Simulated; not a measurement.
# AgCu2I4, a composed functional: a self-consistent calculation at fixed positions

Program: an electronic-structure code (development build), plane waves with its own PAW datasets. The cell is a known structure type with other elements put in, at an estimated volume. It was generated, and needn't be a real material.

## Input

Lengths are in Å, energies in eV and positions fractional. Keys for the starting density, mixing and convergence are left out.

```yaml
crystal:
  lattice:
    - [5.950702, 0.0, 0.0]
    - [0.0, 5.950702, 0.0]
    - [0.0, 0.0, 6.004532]
  atoms:
    - { symbol: Ag, position: [0.0, 0.0, 0.0] }
    - { symbol: Cu, position: [0.0, 0.5, 0.5] }
    - { symbol: Cu, position: [0.5, 0.0, 0.5] }
    - { symbol: I, position: [0.255, 0.255, 0.275] }
    - { symbol: I, position: [0.255, 0.745, 0.725] }
    - { symbol: I, position: [0.745, 0.745, 0.275] }
    - { symbol: I, position: [0.745, 0.255, 0.725] }
kpoints:
  mp_grid: { grid: [2, 2, 2], shift: [0, 0, 0] }
magnetization:
  spin_polarized: false
scf:
  occupations: { method: gaussian, width: 0.0151 }
hamiltonian:
  pseudopotentials: { kind: paw }
  xc:
    exchange: pbe
    correlation: pbe
    exx: { coeff: 0.381, omega: 0.156 }
total_charge: 1
basis:
  ecutwfc: 420
```

## Result

The hybrid ran on the mesh above. Its free energy and density were then corrected to a 3×3×3 mesh, by adding the change that a PBE run showed between the two meshes.

- Free energy: -50931.0321 eV per cell, -7275.8617 eV per atom (its zero depends on the PAW datasets)
- Valence electrons: 124
- k-points at the start of the run: 6
- Spin: not polarised

Electrons near each atom are the smooth valence density's integral over a sphere (radii in Å: Ag 1.40, Cu 1.40, I 1.40). The spheres may overlap, only waves up to 11 Å⁻¹ are summed, and the values aren't ionic charges.

| Atom | Electrons |
|---|---|
| Ag 1 | 18.12 |
| Cu 2 | 18.67 |
| Cu 3 | 18.67 |
| I 4 | 15.09 |
| I 5 | 15.09 |
| I 6 | 15.09 |
| I 7 | 15.09 |

Long-wave Fourier components of the smooth valence density, as its integral over the cell times exp(-iG·r), in electrons:

| h k l | d, Å | Re | Im |
|---|---|---|---|
| 0 0 1 | 6.005 | -27.4 | 0.00 |
| 0 1 0 | 5.951 | 15.0 | 0.00 |
| 1 0 0 | 5.951 | 15.0 | 0.00 |
| 0 1 1 | 4.227 | 15.4 | 0.00 |
| 0 1 -1 | 4.227 | 15.4 | 0.00 |
| 1 0 1 | 4.227 | 15.4 | 0.00 |
| 1 0 -1 | 4.227 | 15.4 | 0.00 |
| 1 1 0 | 4.208 | -17.4 | 0.00 |
| 1 -1 0 | 4.208 | -17.4 | 0.00 |
| 1 1 1 | 3.446 | 44.7 | 44.3 |
| 1 1 -1 | 3.446 | 44.7 | -44.3 |
| 1 -1 1 | 3.446 | 44.7 | -44.3 |
| 1 -1 -1 | 3.446 | 44.7 | 44.3 |
| 0 0 2 | 3.002 | 3.55 | 0.00 |

This state isn't known to be the ground state.
